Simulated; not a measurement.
# La2O2F2, PBE0: a self-consistent calculation at fixed positions

Program: an electronic-structure code (development build), plane waves with its own PAW datasets. The cell matches entry 9009072 of the Crystallography Open Database, at 0.994 times its volume per atom.

## Input

Lengths are in Å, energies in eV and positions fractional. Keys for the starting density, mixing and convergence are left out.

```yaml
crystal:
  lattice:
    - [4.082876, 0.0, 0.0]
    - [0.0, 4.082876, 0.0]
    - [0.0, 0.0, 5.840379]
  atoms:
    - { symbol: La, position: [0.0, 0.5, 0.778] }
    - { symbol: La, position: [0.5, 0.0, 0.222] }
    - { symbol: O, position: [0.0, 0.0, 0.5] }
    - { symbol: O, position: [0.5, 0.5, 0.5] }
    - { symbol: F, position: [0.0, 0.0, 0.0] }
    - { symbol: F, position: [0.5, 0.5, 0.0] }
kpoints:
  mp_grid: { grid: [3, 3, 2], shift: [0, 0, 0] }
magnetization:
  spin_polarized: false
scf:
  occupations: { method: cold, width: 0.1862 }
hamiltonian:
  pseudopotentials: { kind: paw }
  xc: pbe0
basis:
  ecutwfc: 420
```

## Result

The hybrid ran on the mesh above. Its free energy and density were then corrected to a 5×5×3 mesh, by adding the change that a PBE run showed between the two meshes.

- Free energy: -15267.6887 eV per cell, -2544.6148 eV per atom (its zero depends on the PAW datasets)
- Valence electrons: 48
- k-points at the start of the run: 6
- Spin: not polarised

Electrons near each atom are the smooth valence density's integral over a sphere (radii in Å: La 1.40, O 0.95, F 0.96). The spheres may overlap, only waves up to 11 Å⁻¹ are summed, and the values aren't ionic charges.

| Atom | Electrons |
|---|---|
| La 1 | 8.12 |
| La 2 | 8.12 |
| O 3 | 5.61 |
| O 4 | 5.61 |
| F 5 | 6.82 |
| F 6 | 6.82 |

Long-wave Fourier components of the smooth valence density, as its integral over the cell times exp(-iG·r), in electrons:

| h k l | d, Å | Re | Im |
|---|---|---|---|
| 0 0 1 | 5.840 | 4.09 | 0.00 |
| 0 1 1 | 3.346 | 0.00 | -9.39 |
| 0 1 -1 | 3.346 | 0.00 | 9.39 |
| 1 0 1 | 3.346 | 0.00 | 9.39 |
| 1 0 -1 | 3.346 | 0.00 | -9.39 |
| 0 0 2 | 2.920 | 12.8 | 0.00 |
| 1 1 0 | 2.887 | 12.3 | 0.00 |
| 1 -1 0 | 2.887 | 12.3 | 0.00 |
| 1 1 1 | 2.588 | 0.84 | 0.00 |
| 1 1 -1 | 2.588 | 0.84 | 0.00 |
| 1 -1 1 | 2.588 | 0.84 | 0.00 |
| 1 -1 -1 | 2.588 | 0.84 | 0.00 |
| 0 1 2 | 2.375 | 0.00 | -2.00 |
| 0 1 -2 | 2.375 | 0.00 | 2.00 |

This state isn't known to be the ground state.
